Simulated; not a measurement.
# Zn2CaSb2, r2SCAN: a self-consistent calculation at fixed positions

Program: an electronic-structure code (development build), plane waves with its own PAW datasets. The cell is a known structure type with other elements put in, then strained and with its atoms displaced. It was generated, and needn't be a real material.

## Input

Lengths are in Å, energies in eV and positions fractional. Keys for the starting density, mixing and convergence are left out.

```yaml
crystal:
  lattice:
    - [2.248431, 3.885103, 0.062334]
    - [-2.272673, 3.899099, 0.048175]
    - [0.024277, 0.1094, 7.770105]
  atoms:
    - { symbol: Zn, position: [0.375474, 0.29286, 0.642716] }
    - { symbol: Zn, position: [0.630895, 0.650691, 0.38157] }
    - { symbol: Ca, position: [0.016244, 0.97386, 0.007818] }
    - { symbol: Sb, position: [0.309626, 0.375703, 0.283119] }
    - { symbol: Sb, position: [0.65286, 0.675779, 0.739018] }
kpoints:
  mp_grid: { grid: [5, 5, 3], shift: [0.0, 0.0, 0.0] }
magnetization:
  spin_polarized: false
scf:
  occupations: { method: fermi_dirac }
  lower_state_search: "off"
hamiltonian:
  pseudopotentials: { kind: paw }
  xc: r2scan
basis:
  ecutwfc: 500
```

## Result

- Free energy: -21473.6070 eV per cell, -4294.7214 eV per atom (its zero depends on the PAW datasets)
- Energy extrapolated to zero smearing: -21473.6015 eV per cell
- Valence electrons: 64
- k-points at the start of the run: 38
- Spin: not polarised

Electrons near each atom are the smooth valence density's integral over a sphere (radii in Å: Zn 1.40, Ca 1.40, Sb 1.40). The spheres may overlap, only waves up to 11 Å⁻¹ are summed, and the values aren't ionic charges.

| Atom | Electrons |
|---|---|
| Zn 1 | 11.17 |
| Zn 2 | 11.19 |
| Ca 3 | 8.30 |
| Sb 4 | 13.27 |
| Sb 5 | 13.27 |

Long-wave Fourier components of the smooth valence density, as its integral over the cell times exp(-iG·r), in electrons:

| h k l | d, Å | Re | Im |
|---|---|---|---|
| 0 0 1 | 7.768 | -10.2 | 0.99 |
| 0 1 0 | 3.920 | -14.1 | 1.74 |
| 1 0 0 | 3.898 | -16.7 | -1.65 |
| 1 1 0 | 3.891 | -9.25 | -0.19 |
| 0 0 2 | 3.884 | -15.2 | 2.43 |
| 1 1 1 | 3.519 | 17.2 | -2.76 |
| 1 0 1 | 3.512 | 7.99 | -3.49 |
| 0 1 1 | 3.512 | 9.32 | 5.83 |
| 0 1 -1 | 3.487 | 17.2 | -1.96 |
| 1 0 -1 | 3.457 | 23.5 | 3.08 |
| 1 1 -1 | 3.440 | 5.76 | 4.12 |
| 1 1 2 | 2.788 | 23.6 | -0.63 |
| 1 0 2 | 2.779 | 6.07 | 0.58 |
| 0 1 2 | 2.771 | 3.65 | -3.90 |

This state isn't known to be the ground state.
